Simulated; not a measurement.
# HfO2, r2SCAN: a self-consistent calculation at fixed positions

Program: an electronic-structure code (development build), plane waves with its own PAW datasets. The cell is a known structure type with other elements put in, at an estimated volume. It was generated, and needn't be a real material.

## Input

Lengths are in Å, energies in eV and positions fractional. Keys for the starting density, mixing and convergence are left out.

```yaml
crystal:
  lattice:
    - [0.0, 2.592294, 2.592294]
    - [2.592294, 0.0, 2.592294]
    - [2.592294, 2.592294, 0.0]
  atoms:
    - { symbol: Hf, position: [0.0, 0.0, 0.0] }
    - { symbol: O, position: [0.25, 0.25, 0.25] }
    - { symbol: O, position: [0.75, 0.75, 0.75] }
kpoints:
  mp_grid: { grid: [6, 6, 6], shift: [0.0, 0.0, 0.0] }
magnetization:
  spin_polarized: false
scf:
  occupations: { method: fermi_dirac }
  lower_state_search: "off"
hamiltonian:
  pseudopotentials: { kind: paw }
  xc: r2scan
basis:
  ecutwfc: 500
```

## Result

- Free energy: -16876.0490 eV per cell, -5625.3497 eV per atom (its zero depends on the PAW datasets)
- Energy extrapolated to zero smearing: -16876.0490 eV per cell
- Valence electrons: 38
- k-points at the start of the run: 16
- Spin: not polarised

Electrons near each atom are the smooth valence density's integral over a sphere (radii in Å: Hf 1.40, O 0.95). The spheres may overlap, only waves up to 11 Å⁻¹ are summed, and the values aren't ionic charges.

| Atom | Electrons |
|---|---|
| Hf 1 | 23.87 |
| O 2 | 5.80 |
| O 3 | 5.80 |

Long-wave Fourier components of the smooth valence density, as its integral over the cell times exp(-iG·r), in electrons:

| h k l | d, Å | Re | Im |
|---|---|---|---|
| 0 0 1 | 2.993 | 17.3 | 0.00 |
| 0 1 0 | 2.993 | 17.3 | 0.00 |
| 1 0 0 | 2.993 | 17.3 | 0.00 |
| 1 1 1 | 2.993 | 17.3 | 0.00 |
| 0 1 1 | 2.592 | 7.37 | 0.00 |
| 1 0 1 | 2.592 | 7.37 | 0.00 |
| 1 1 0 | 2.592 | 7.37 | 0.00 |
| 0 1 -1 | 1.833 | 16.3 | 0.00 |
| 1 0 -1 | 1.833 | 16.3 | 0.00 |
| 1 1 2 | 1.833 | 16.3 | 0.00 |
| 1 -1 0 | 1.833 | 16.3 | 0.00 |
| 1 2 1 | 1.833 | 16.3 | 0.00 |
| 2 1 1 | 1.833 | 16.3 | 0.00 |
| 0 1 2 | 1.563 | 8.48 | 0.00 |

This state isn't known to be the ground state.
